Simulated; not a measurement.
# EuF2, PBEsol +U with spin-orbit coupling: a self-consistent calculation at fixed positions

Program: an electronic-structure code (development build), plane waves with its own PAW datasets. The cell is a known structure type with other elements put in, at an estimated volume. It was generated, and needn't be a real material.

## Input

Lengths are in Å, energies in eV and positions fractional. Keys for the starting density, mixing and convergence are left out.

```yaml
crystal:
  lattice:
    - [0.0, 3.01014707, 3.01014707]
    - [3.01014707, 0.0, 3.01014707]
    - [3.01014707, 3.01014707, 0.0]
  atoms:
    - { symbol: Eu, position: [0.0, 0.0, 0.0] }
    - { symbol: F, position: [0.25, 0.25, 0.25] }
    - { symbol: F, position: [0.75, 0.75, 0.75] }
kpoints:
  mp_grid: { grid: [5, 5, 5], shift: [0.0, 0.0, 0.0] }
magnetization:
  noncollinear: true
  spin_orbit: true
scf:
  occupations: { method: fermi_dirac }
hamiltonian:
  pseudopotentials: { kind: paw_fr }
  xc: pbesol
  hubbard:
    projectors: all-electron-ortho-atomic
    sites: [{ species: Eu, l: f, u_eff: 5.17 }]
basis:
  ecutwfc: 420
```

## Result

- Free energy: -10272.4714 eV per cell, -3424.1571 eV per atom (its zero depends on the PAW datasets)
- Energy extrapolated to zero smearing: -10272.3988 eV per cell
- Valence electrons: 31
- k-points at the start of the run: 10
- Spin: spinor wavefunctions, with every site's spin moment under 0.01 μB

Electrons near each atom are the smooth valence density's integral over a sphere (radii in Å: Eu 1.40, F 0.96). The spheres may overlap, only waves up to 11 Å⁻¹ are summed, and the values aren't ionic charges.

| Atom | Electrons |
|---|---|
| Eu 1 | 14.62 |
| F 2 | 6.67 |
| F 3 | 6.67 |

Eigenvalues of the Hubbard occupation matrices (spin and orbital together):

- Eu 1 4f: 0.00 0.00 0.00 0.00 0.01 0.01 0.35 0.35 1.00 1.00 1.00 1.00 1.00 1.00

Long-wave Fourier components of the smooth valence density, as its integral over the cell times exp(-iG·r), in electrons:

| h k l | d, Å | Re | Im |
|---|---|---|---|
| 0 0 1 | 3.476 | 10.9 | 0.00 |
| 0 1 0 | 3.476 | 10.9 | 0.00 |
| 1 0 0 | 3.476 | 10.9 | 0.00 |
| 1 1 1 | 3.476 | 10.9 | 0.00 |
| 0 1 1 | 3.010 | -1.29 | 0.00 |
| 1 0 1 | 3.010 | -1.29 | 0.00 |
| 1 1 0 | 3.010 | -1.29 | 0.00 |
| 0 1 -1 | 2.128 | 15.1 | 0.00 |
| 1 0 -1 | 2.128 | 15.1 | 0.00 |
| 1 1 2 | 2.128 | 15.1 | 0.00 |
| 1 -1 0 | 2.128 | 15.1 | 0.00 |
| 1 2 1 | 2.128 | 15.1 | 0.00 |
| 2 1 1 | 2.128 | 15.1 | 0.00 |
| 0 1 2 | 1.815 | 5.08 | 0.00 |

A later search on this cell and these settings reached a state 2450 meV per atom lower, so the state above isn't the ground state.
